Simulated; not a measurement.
# Bi2Cd2C2S4, r2SCAN: a self-consistent calculation at fixed positions

Program: an electronic-structure code (development build), plane waves with its own PAW datasets. The cell is a known structure type with other elements put in, then strained and with its atoms displaced. It was generated, and needn't be a real material.

## Input

Lengths are in Å, energies in eV and positions fractional. Keys for the starting density, mixing and convergence are left out.

```yaml
crystal:
  lattice:
    - [-0.01108, 3.7556, 0.018633]
    - [6.067666, -1.895719, -0.071558]
    - [0.259128, -0.044999, -9.119252]
  atoms:
    - { symbol: Bi, position: [0.232607, 0.576285, 0.307659] }
    - { symbol: Bi, position: [0.67254, 0.442371, 0.688624] }
    - { symbol: Cd, position: [0.967409, 0.982055, 0.51348] }
    - { symbol: Cd, position: [0.960904, 0.987697, 0.996796] }
    - { symbol: C, position: [0.622136, 0.259488, 0.063917] }
    - { symbol: C, position: [0.368367, 0.705593, 0.915857] }
    - { symbol: S, position: [0.924696, 0.8458, 0.257766] }
    - { symbol: S, position: [0.070545, 0.171766, 0.746714] }
    - { symbol: S, position: [0.298333, 0.715364, 0.567453] }
    - { symbol: S, position: [0.629428, 0.290359, 0.450683] }
kpoints:
  mp_grid: { grid: [5, 3, 2], shift: [0.5, 0.5, 0.5] }
magnetization:
  spin_polarized: false
scf:
  occupations: { method: fermi_dirac }
  lower_state_search: "off"
hamiltonian:
  pseudopotentials: { kind: paw }
  xc: r2scan
basis:
  ecutwfc: 500
```

## Result

- Free energy: -45473.2637 eV per cell, -4547.3264 eV per atom (its zero depends on the PAW datasets)
- Energy extrapolated to zero smearing: -45473.1567 eV per cell
- Valence electrons: 102
- k-points at the start of the run: 15
- Spin: not polarised

Electrons near each atom are the smooth valence density's integral over a sphere (radii in Å: Bi 1.40, Cd 1.40, C 1.06, S 1.32). The spheres may overlap, only waves up to 11 Å⁻¹ are summed, and the values aren't ionic charges.

| Atom | Electrons |
|---|---|
| Bi 1 | 12.86 |
| Bi 2 | 12.94 |
| Cd 3 | 18.93 |
| Cd 4 | 18.71 |
| C 5 | 3.01 |
| C 6 | 3.02 |
| S 7 | 5.57 |
| S 8 | 5.55 |
| S 9 | 5.58 |
| S 10 | 5.53 |

Long-wave Fourier components of the smooth valence density, as its integral over the cell times exp(-iG·r), in electrons:

| h k l | d, Å | Re | Im |
|---|---|---|---|
| 0 0 1 | 9.116 | -13.8 | 2.89 |
| 0 1 0 | 6.058 | 14.5 | 4.30 |
| 0 1 1 | 5.138 | 18.9 | -0.68 |
| 0 1 -1 | 4.958 | -1.58 | -1.65 |
| 0 0 2 | 4.558 | 18.3 | -2.47 |
| 0 1 2 | 3.712 | 32.2 | -0.59 |
| 1 -1 0 | 3.593 | 23.5 | 1.84 |
| 1 0 0 | 3.581 | 24.9 | 4.84 |
| 0 1 -2 | 3.576 | 41.6 | 2.76 |
| 1 -1 -1 | 3.366 | -5.53 | -3.11 |
| 1 0 1 | 3.336 | -8.54 | -1.71 |
| 1 0 -1 | 3.331 | 10.1 | 4.27 |
| 1 -1 1 | 3.319 | 10.5 | 9.08 |
| 0 0 3 | 3.039 | 13.7 | 5.25 |

This state isn't known to be the ground state.
